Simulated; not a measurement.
# Y2In2S4O2, r2SCAN: a self-consistent calculation at fixed positions

Program: an electronic-structure code (development build), plane waves with its own PAW datasets. The cell is a known structure type with other elements put in, at an estimated volume. It was generated, and needn't be a real material.

## Input

Lengths are in Å, energies in eV and positions fractional. Keys for the starting density, mixing and convergence are left out.

```yaml
crystal:
  lattice:
    - [4.054825, 0.0, 0.0]
    - [0.0, 4.037591, 0.0]
    - [0.0, 0.0, 12.599578]
  atoms:
    - { symbol: "Y", position: [0.25, 0.25, 0.0981] }
    - { symbol: "Y", position: [0.75, 0.75, 0.9019] }
    - { symbol: In, position: [0.25, 0.25, 0.6077] }
    - { symbol: In, position: [0.75, 0.75, 0.3923] }
    - { symbol: S, position: [0.25, 0.25, 0.4118] }
    - { symbol: S, position: [0.75, 0.75, 0.5882] }
    - { symbol: S, position: [0.25, 0.25, 0.7903] }
    - { symbol: S, position: [0.75, 0.75, 0.2097] }
    - { symbol: O, position: [0.75, 0.25, 0.0] }
    - { symbol: O, position: [0.25, 0.75, 0.0] }
kpoints:
  mp_grid: { grid: [5, 5, 2], shift: [0.0, 0.5, 0.5] }
magnetization:
  spin_polarized: false
scf:
  occupations: { method: methfessel_paxton, width: 0.0425 }
  lower_state_search: "off"
hamiltonian:
  pseudopotentials: { kind: paw }
  xc: r2scan
total_charge: 2
basis:
  ecutwfc: 500
```

## Result

- Free energy: -23731.3236 eV per cell, -2373.1324 eV per atom (its zero depends on the PAW datasets)
- Energy extrapolated to zero smearing: -23731.3234 eV per cell
- Valence electrons: 82
- k-points at the start of the run: 9
- Spin: not polarised

Electrons near each atom are the smooth valence density's integral over a sphere (radii in Å: Y 1.40, In 1.40, S 1.32, O 0.95). The spheres may overlap, only waves up to 11 Å⁻¹ are summed, and the values aren't ionic charges.

| Atom | Electrons |
|---|---|
| Y 1 | 8.60 |
| Y 2 | 8.60 |
| In 3 | 11.34 |
| In 4 | 11.34 |
| S 5 | 5.17 |
| S 6 | 5.17 |
| S 7 | 5.19 |
| S 8 | 5.19 |
| O 9 | 5.61 |
| O 10 | 5.61 |

Long-wave Fourier components of the smooth valence density, as its integral over the cell times exp(-iG·r), in electrons:

| h k l | d, Å | Re | Im |
|---|---|---|---|
| 0 0 1 | 12.600 | 2.52 | 0.00 |
| 0 0 2 | 6.300 | 17.8 | 0.00 |
| 0 0 3 | 4.200 | 10.4 | 0.00 |
| 1 0 1 | 3.860 | 6.97 | 0.00 |
| 1 0 -1 | 3.860 | -6.97 | 0.00 |
| 0 1 1 | 3.845 | 6.98 | 0.00 |
| 0 1 -1 | 3.845 | -6.98 | 0.00 |
| 1 0 2 | 3.410 | -18.6 | 0.00 |
| 1 0 -2 | 3.410 | 18.6 | 0.00 |
| 0 1 2 | 3.399 | -18.6 | 0.00 |
| 0 1 -2 | 3.399 | 18.6 | 0.00 |
| 0 0 4 | 3.150 | -13.5 | 0.00 |
| 1 0 3 | 2.917 | -5.23 | 0.00 |
| 1 0 -3 | 2.917 | 5.23 | 0.00 |

This state isn't known to be the ground state.
